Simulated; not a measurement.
# Pd9Tb4B, PBE: a self-consistent calculation at fixed positions

Program: an electronic-structure code (development build), plane waves with its own PAW datasets. The system is an isolated atom, molecule or cluster in a periodic box.

## Input

Lengths are in Å, energies in eV and positions fractional. Keys for the starting density, mixing and convergence are left out.

```yaml
crystal:
  lattice:
    - [15.641034, 0.0, 0.0]
    - [0.0, 15.641034, 0.0]
    - [0.0, 0.0, 15.641034]
  atoms:
    - { symbol: Pd, position: [0.5, 0.5, 0.5] }
    - { symbol: Tb, position: [0.5, 0.370525283, 0.370525283] }
    - { symbol: Pd, position: [0.370525283, 0.370525283, 0.5] }
    - { symbol: Pd, position: [0.629474717, 0.5, 0.370525283] }
    - { symbol: Tb, position: [0.5, 0.629474717, 0.370525283] }
    - { symbol: Pd, position: [0.370525283, 0.629474717, 0.5] }
    - { symbol: Tb, position: [0.5, 0.370525283, 0.629474717] }
    - { symbol: Pd, position: [0.629474717, 0.370525283, 0.5] }
    - { symbol: Pd, position: [0.370525283, 0.5, 0.629474717] }
    - { symbol: Pd, position: [0.629474717, 0.629474717, 0.5] }
    - { symbol: Pd, position: [0.629474717, 0.5, 0.629474717] }
    - { symbol: Pd, position: [0.370525283, 0.5, 0.370525283] }
    - { symbol: B, position: [0.370525283, 0.5, 0.5] }
    - { symbol: Tb, position: [0.5, 0.629474717, 0.629474717] }
kpoints:
  mp_grid: { grid: [1, 1, 1], shift: [0.0, 0.0, 0.0] }
magnetization:
  spin_polarized: false
scf:
  occupations: { method: fermi_dirac }
  lower_state_search: "off"
hamiltonian:
  pseudopotentials: { kind: paw }
  xc: pbe
basis:
  ecutwfc: 420
```

## Result

- Free energy: -102659.9069 eV per cell, -7332.8505 eV per atom (its zero depends on the PAW datasets)
- Energy extrapolated to zero smearing: -102657.9159 eV per cell
- Valence electrons: 241
- k-points at the start of the run: 1
- Spin: not polarised

Electrons near each atom are the smooth valence density's integral over a sphere (radii in Å: Pd 1.40, Tb 1.40, B 1.15). The spheres may overlap, only waves up to 11 Å⁻¹ are summed, and the values aren't ionic charges.

| Atom | Electrons |
|---|---|
| Pd 1 | 17.56 |
| Tb 2 | 16.93 |
| Pd 3 | 17.35 |
| Pd 4 | 17.15 |
| Tb 5 | 16.93 |
| Pd 6 | 17.35 |
| Tb 7 | 16.93 |
| Pd 8 | 17.15 |
| Pd 9 | 17.35 |
| Pd 10 | 17.15 |
| Pd 11 | 17.15 |
| Pd 12 | 17.35 |
| B 13 | 3.40 |
| Tb 14 | 16.93 |

Long-wave Fourier components of the smooth valence density, as its integral over the cell times exp(-iG·r), in electrons:

| h k l | d, Å | Re | Im |
|---|---|---|---|
| 0 0 1 | 15.641 | -191 | 0.00 |
| 0 1 0 | 15.641 | -191 | 0.00 |
| 1 0 0 | 15.641 | -191 | -2.08 |
| 0 1 1 | 11.060 | 150 | 0.00 |
| 0 1 -1 | 11.060 | 150 | 0.00 |
| 1 0 1 | 11.060 | 150 | 2.01 |
| 1 0 -1 | 11.060 | 150 | 2.01 |
| 1 1 0 | 11.060 | 150 | 2.01 |
| 1 -1 0 | 11.060 | 150 | 2.01 |
| 1 1 1 | 9.030 | -117 | -1.96 |
| 1 1 -1 | 9.030 | -117 | -1.96 |
| 1 -1 1 | 9.030 | -117 | -1.96 |
| 1 -1 -1 | 9.030 | -117 | -1.96 |
| 0 0 2 | 7.821 | 79.9 | 0.00 |

This state isn't known to be the ground state.
